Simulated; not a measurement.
# Hg2Lu4, PBE: a self-consistent calculation at fixed positions

Program: an electronic-structure code (development build), plane waves with its own PAW datasets. The cell is a known structure type with other elements put in, at an estimated volume. It was generated, and needn't be a real material.

## Input

Lengths are in Å, energies in eV and positions fractional. Keys for the starting density, mixing and convergence are left out.

```yaml
crystal:
  lattice:
    - [0.0, 0.0, 5.646737]
    - [3.681573, -3.681573, 2.823369]
    - [3.681573, 3.681573, -2.823369]
  atoms:
    - { symbol: Hg, position: [0.25, 0.0, 0.0] }
    - { symbol: Hg, position: [0.75, 0.0, 0.0] }
    - { symbol: Lu, position: [0.658, 0.5, 0.816] }
    - { symbol: Lu, position: [0.158, 0.184, 0.5] }
    - { symbol: Lu, position: [0.342, 0.5, 0.184] }
    - { symbol: Lu, position: [0.842, 0.816, 0.5] }
kpoints:
  mp_grid: { grid: [4, 4, 4], shift: [0.0, 0.0, 0.0] }
magnetization:
  spin_polarized: false
scf:
  occupations: { method: fermi_dirac }
  lower_state_search: "off"
hamiltonian:
  pseudopotentials: { kind: paw }
  xc: pbe
basis:
  ecutwfc: 420
```

## Result

- Free energy: -86557.5835 eV per cell, -14426.2639 eV per atom (its zero depends on the PAW datasets)
- Energy extrapolated to zero smearing: -86557.4141 eV per cell
- Valence electrons: 140
- k-points at the start of the run: 13
- Spin: not polarised

Electrons near each atom are the smooth valence density's integral over a sphere (radii in Å: Hg 1.40, Lu 1.40). The spheres may overlap, only waves up to 11 Å⁻¹ are summed, and the values aren't ionic charges.

| Atom | Electrons |
|---|---|
| Hg 1 | 18.80 |
| Hg 2 | 18.80 |
| Lu 3 | 22.81 |
| Lu 4 | 22.81 |
| Lu 5 | 22.81 |
| Lu 6 | 22.81 |

Long-wave Fourier components of the smooth valence density, as its integral over the cell times exp(-iG·r), in electrons:

| h k l | d, Å | Re | Im |
|---|---|---|---|
| 0 0 1 | 5.207 | 7.99 | 0.00 |
| 0 1 0 | 5.207 | 7.99 | 0.00 |
| 0 1 -1 | 3.682 | -1.78 | 0.00 |
| 0 1 1 | 3.682 | -1.78 | 0.00 |
| 1 0 1 | 2.845 | -50.8 | 0.00 |
| 1 0 -2 | 2.845 | 50.8 | 0.00 |
| 1 1 -2 | 2.845 | -50.8 | 0.00 |
| 1 2 0 | 2.845 | -50.8 | 0.00 |
| 1 2 -1 | 2.845 | 50.8 | 0.00 |
| 1 -1 0 | 2.845 | 50.8 | 0.00 |
| 1 -1 -1 | 2.845 | -50.8 | 0.00 |
| 1 1 1 | 2.845 | 50.8 | 0.00 |
| 2 1 -1 | 2.823 | 42.2 | 0.00 |
| 0 0 2 | 2.603 | 31.8 | 0.00 |

This state isn't known to be the ground state.
